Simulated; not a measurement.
# LaSnCu2S4, PBE: a self-consistent calculation at fixed positions

Program: an electronic-structure code (development build), plane waves with its own PAW datasets. The cell is a known structure type with other elements put in, at an estimated volume. It was generated, and needn't be a real material.

## Input

Lengths are in Å, energies in eV and positions fractional. Keys for the starting density, mixing and convergence are left out.

```yaml
crystal:
  lattice:
    - [-3.490318, 3.975153, 3.356622]
    - [3.490318, -3.975153, 3.356622]
    - [3.490318, 3.975153, -3.356622]
  atoms:
    - { symbol: La, position: [0.0, 0.0, 0.0] }
    - { symbol: Sn, position: [0.5, 0.0, 0.5] }
    - { symbol: Cu, position: [0.2041, 0.5, 0.7041] }
    - { symbol: Cu, position: [0.7959, 0.5, 0.2959] }
    - { symbol: S, position: [0.5335, 0.3959, 0.5262] }
    - { symbol: S, position: [0.8697, 0.0073, 0.4738] }
    - { symbol: S, position: [0.4665, 0.9927, 0.8624] }
    - { symbol: S, position: [0.1303, 0.6041, 0.1376] }
kpoints:
  mp_grid: { grid: [4, 4, 4], shift: [0.5, 0.5, 0.5] }
magnetization:
  spin_polarized: false
scf:
  occupations: { method: gaussian, width: 0.0108 }
  lower_state_search: "off"
hamiltonian:
  pseudopotentials: { kind: paw }
  xc: pbe
basis:
  ecutwfc: 420
```

## Result

- Free energy: -29137.2609 eV per cell, -3642.1576 eV per atom (its zero depends on the PAW datasets)
- Energy extrapolated to zero smearing: -29137.2600 eV per cell
- Valence electrons: 87
- k-points at the start of the run: 17
- Spin: not polarised

Electrons near each atom are the smooth valence density's integral over a sphere (radii in Å: La 1.40, Sn 1.40, Cu 1.40, S 1.32). The spheres may overlap, only waves up to 11 Å⁻¹ are summed, and the values aren't ionic charges.

| Atom | Electrons |
|---|---|
| La 1 | 8.06 |
| Sn 2 | 12.63 |
| Cu 3 | 18.24 |
| Cu 4 | 18.24 |
| S 5 | 5.37 |
| S 6 | 5.37 |
| S 7 | 5.37 |
| S 8 | 5.37 |

Long-wave Fourier components of the smooth valence density, as its integral over the cell times exp(-iG·r), in electrons:

| h k l | d, Å | Re | Im |
|---|---|---|---|
| 0 0 1 | 5.246 | -16.8 | 0.00 |
| 1 -1 0 | 5.246 | -16.8 | 0.00 |
| 0 1 -1 | 5.129 | 3.21 | 0.00 |
| 1 0 0 | 5.129 | 3.21 | 0.00 |
| 0 1 0 | 4.839 | -14.3 | 0.00 |
| 1 0 -1 | 4.839 | -14.3 | 0.00 |
| 1 -1 1 | 3.975 | -19.2 | 0.00 |
| 1 -1 -1 | 3.490 | 34.9 | 0.00 |
| 1 1 -1 | 3.357 | 33.9 | 0.00 |
| 1 0 1 | 3.072 | 36.4 | -8.45 |
| 2 -1 0 | 3.072 | 36.4 | 8.45 |
| 0 1 -2 | 3.072 | 36.4 | -8.45 |
| 1 -2 1 | 3.072 | 36.4 | -8.45 |
| 0 1 1 | 2.886 | 5.17 | 5.34 |

This state isn't known to be the ground state.
